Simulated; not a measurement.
# LaAs, r2SCAN: a self-consistent calculation at fixed positions

Program: an electronic-structure code (development build), plane waves with its own PAW datasets. The cell is a known structure type with other elements put in, at an estimated volume. It was generated, and needn't be a real material.

## Input

Lengths are in Å, energies in eV and positions fractional. Keys for the starting density, mixing and convergence are left out.

```yaml
crystal:
  lattice:
    - [0.0, 3.068118, 3.068118]
    - [3.068118, 0.0, 3.068118]
    - [3.068118, 3.068118, 0.0]
  atoms:
    - { symbol: La, position: [0.0, 0.0, 0.0] }
    - { symbol: As, position: [0.5, 0.5, 0.5] }
kpoints:
  mp_grid: { grid: [5, 5, 5], shift: [0.0, 0.0, 0.0] }
magnetization:
  spin_polarized: false
scf:
  occupations: { method: fermi_dirac }
  lower_state_search: "off"
hamiltonian:
  pseudopotentials: { kind: paw }
  xc: r2scan
basis:
  ecutwfc: 500
```

## Result

- Free energy: -11132.9059 eV per cell, -5566.4529 eV per atom (its zero depends on the PAW datasets)
- Energy extrapolated to zero smearing: -11132.8995 eV per cell
- Valence electrons: 26
- k-points at the start of the run: 10
- Spin: not polarised

Electrons near each atom are the smooth valence density's integral over a sphere (radii in Å: La 1.40, As 1.40). The spheres may overlap, only waves up to 11 Å⁻¹ are summed, and the values aren't ionic charges.

| Atom | Electrons |
|---|---|
| La 1 | 8.14 |
| As 2 | 14.25 |

Long-wave Fourier components of the smooth valence density, as its integral over the cell times exp(-iG·r), in electrons:

| h k l | d, Å | Re | Im |
|---|---|---|---|
| 0 1 0 | 3.543 | -6.16 | 0.00 |
| 1 0 0 | 3.543 | -6.16 | 0.00 |
| 0 0 1 | 3.543 | -6.16 | 0.00 |
| 1 1 1 | 3.543 | -6.16 | 0.00 |
| 0 1 1 | 3.068 | 14.4 | 0.00 |
| 1 0 1 | 3.068 | 14.4 | 0.00 |
| 1 1 0 | 3.068 | 14.4 | 0.00 |
| 1 -1 0 | 2.170 | 9.58 | 0.00 |
| 0 1 -1 | 2.170 | 9.58 | 0.00 |
| 1 0 -1 | 2.170 | 9.58 | 0.00 |
| 1 2 1 | 2.170 | 9.58 | 0.00 |
| 2 1 1 | 2.170 | 9.58 | 0.00 |
| 1 1 2 | 2.170 | 9.58 | 0.00 |
| 0 2 1 | 1.850 | -5.46 | 0.00 |

This state isn't known to be the ground state.
